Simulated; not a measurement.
# Ga16P15, r2SCAN: a self-consistent calculation at fixed positions

Program: an electronic-structure code (development build), plane waves with its own PAW datasets. The cell is a crystal's, with a point defect. It was generated, and needn't be a real material.

## Input

Lengths are in Å, energies in eV and positions fractional. Keys for the starting density, mixing and convergence are left out.

```yaml
crystal:
  lattice:
    - [-5.42730079, 5.42730079, 5.42730079]
    - [5.42730079, -5.42730079, 5.42730079]
    - [5.42730079, 5.42730079, -5.42730079]
  atoms:
    - { symbol: Ga, position: [0.0, 0.0, 0.0], spin: 0.25 }
    - { symbol: Ga, position: [0.0, 0.25, 0.75], spin: 0.25 }
    - { symbol: Ga, position: [0.0, 0.5, 0.5] }
    - { symbol: Ga, position: [0.0, 0.75, 0.25] }
    - { symbol: Ga, position: [0.25, 0.0, 0.75], spin: 0.25 }
    - { symbol: Ga, position: [0.25, 0.25, 0.5] }
    - { symbol: Ga, position: [0.25, 0.5, 0.25] }
    - { symbol: Ga, position: [0.25, 0.75, 0.0] }
    - { symbol: Ga, position: [0.5, 0.0, 0.5] }
    - { symbol: Ga, position: [0.5, 0.25, 0.25] }
    - { symbol: Ga, position: [0.5, 0.5, 0.0] }
    - { symbol: Ga, position: [0.5, 0.75, 0.75] }
    - { symbol: Ga, position: [0.75, 0.0, 0.25] }
    - { symbol: Ga, position: [0.75, 0.25, 0.0] }
    - { symbol: Ga, position: [0.75, 0.5, 0.75] }
    - { symbol: Ga, position: [0.75, 0.75, 0.5], spin: 0.25 }
    - { symbol: P, position: [0.25, 0.25, 0.25] }
    - { symbol: P, position: [0.25, 0.5, 0.0] }
    - { symbol: P, position: [0.25, 0.75, 0.75] }
    - { symbol: P, position: [0.25, 0.0, 0.5] }
    - { symbol: P, position: [0.5, 0.25, 0.0] }
    - { symbol: P, position: [0.5, 0.5, 0.75] }
    - { symbol: P, position: [0.5, 0.75, 0.5] }
    - { symbol: P, position: [0.5, 0.0, 0.25] }
    - { symbol: P, position: [0.75, 0.25, 0.75] }
    - { symbol: P, position: [0.75, 0.5, 0.5] }
    - { symbol: P, position: [0.75, 0.75, 0.25] }
    - { symbol: P, position: [0.75, 0.0, 0.0] }
    - { symbol: P, position: [0.0, 0.25, 0.5] }
    - { symbol: P, position: [0.0, 0.5, 0.25] }
    - { symbol: P, position: [0.0, 0.75, 0.0] }
kpoints:
  mp_grid: { grid: [3, 3, 3], shift: [0.5, 0.5, 0.5] }
magnetization:
  spin_polarized: true
scf:
  occupations: { method: fermi_dirac, width: 0.0424 }
hamiltonian:
  pseudopotentials: { kind: paw }
  xc: r2scan
basis:
  ecutwfc: 500
total_charge: 2
```

## Result

- Free energy: -72058.8058 eV per cell, -2324.4776 eV per atom (its zero depends on the PAW datasets)
- Energy extrapolated to zero smearing: -72058.7891 eV per cell
- Valence electrons: 281
- k-points at the start of the run: 4
- Spin: collinear

Electrons near each atom are the smooth valence density's integral over a sphere (radii in Å: Ga 1.40, P 1.39). The spheres may overlap, only waves up to 11 Å⁻¹ are summed, and the values aren't ionic charges. The spin moments are the program's own, from other spheres that don't overlap.

| Atom | Electrons | Spin moment, μB |
|---|---|---|
| Ga 1 | 12.04 | 0.02 |
| Ga 2 | 12.04 | 0.02 |
| Ga 3 | 12.29 | 0.00 |
| Ga 4 | 12.29 | 0.00 |
| Ga 5 | 12.04 | 0.02 |
| Ga 6 | 12.29 | 0.00 |
| Ga 7 | 12.29 | 0.00 |
| Ga 8 | 12.29 | 0.00 |
| Ga 9 | 12.29 | 0.00 |
| Ga 10 | 12.29 | 0.00 |
| Ga 11 | 12.29 | 0.00 |
| Ga 12 | 12.29 | 0.00 |
| Ga 13 | 12.29 | 0.00 |
| Ga 14 | 12.29 | 0.00 |
| Ga 15 | 12.29 | 0.00 |
| Ga 16 | 12.04 | 0.02 |
| P 17 | 4.66 | 0.01 |
| P 18 | 4.66 | 0.01 |
| P 19 | 4.66 | 0.01 |
| P 20 | 4.66 | 0.01 |
| P 21 | 4.66 | 0.01 |
| P 22 | 4.66 | 0.02 |
| P 23 | 4.66 | 0.01 |
| P 24 | 4.66 | 0.02 |
| P 25 | 4.66 | 0.01 |
| P 26 | 4.66 | 0.01 |
| P 27 | 4.66 | 0.01 |
| P 28 | 4.66 | 0.01 |
| P 29 | 4.66 | 0.01 |
| P 30 | 4.66 | 0.02 |
| P 31 | 4.66 | 0.01 |

Long-wave Fourier components of the smooth valence density, as its integral over the cell times exp(-iG·r), in electrons:

| h k l | d, Å | Re | Im |
|---|---|---|---|
| 0 0 1 | 7.675 | 0.00 | -4.39 |
| 0 1 0 | 7.675 | -4.39 | 0.00 |
| 0 1 -1 | 7.675 | 0.00 | 4.39 |
| 1 0 0 | 7.675 | -4.39 | 0.00 |
| 1 0 -1 | 7.675 | 0.00 | 4.39 |
| 1 -1 0 | 7.675 | -4.39 | 0.00 |
| 1 1 -1 | 5.427 | 0.00 | 3.78 |
| 1 -1 1 | 5.427 | 0.00 | -3.78 |
| 1 -1 -1 | 5.427 | 0.00 | 3.78 |
| 0 1 1 | 4.431 | -0.09 | -3.29 |
| 0 1 -2 | 4.431 | 3.29 | -0.09 |
| 0 2 -1 | 4.431 | -0.09 | 3.29 |
| 1 0 1 | 4.431 | -0.09 | -3.29 |
| 1 0 -2 | 4.431 | 3.29 | -0.09 |

This state isn't known to be the ground state.
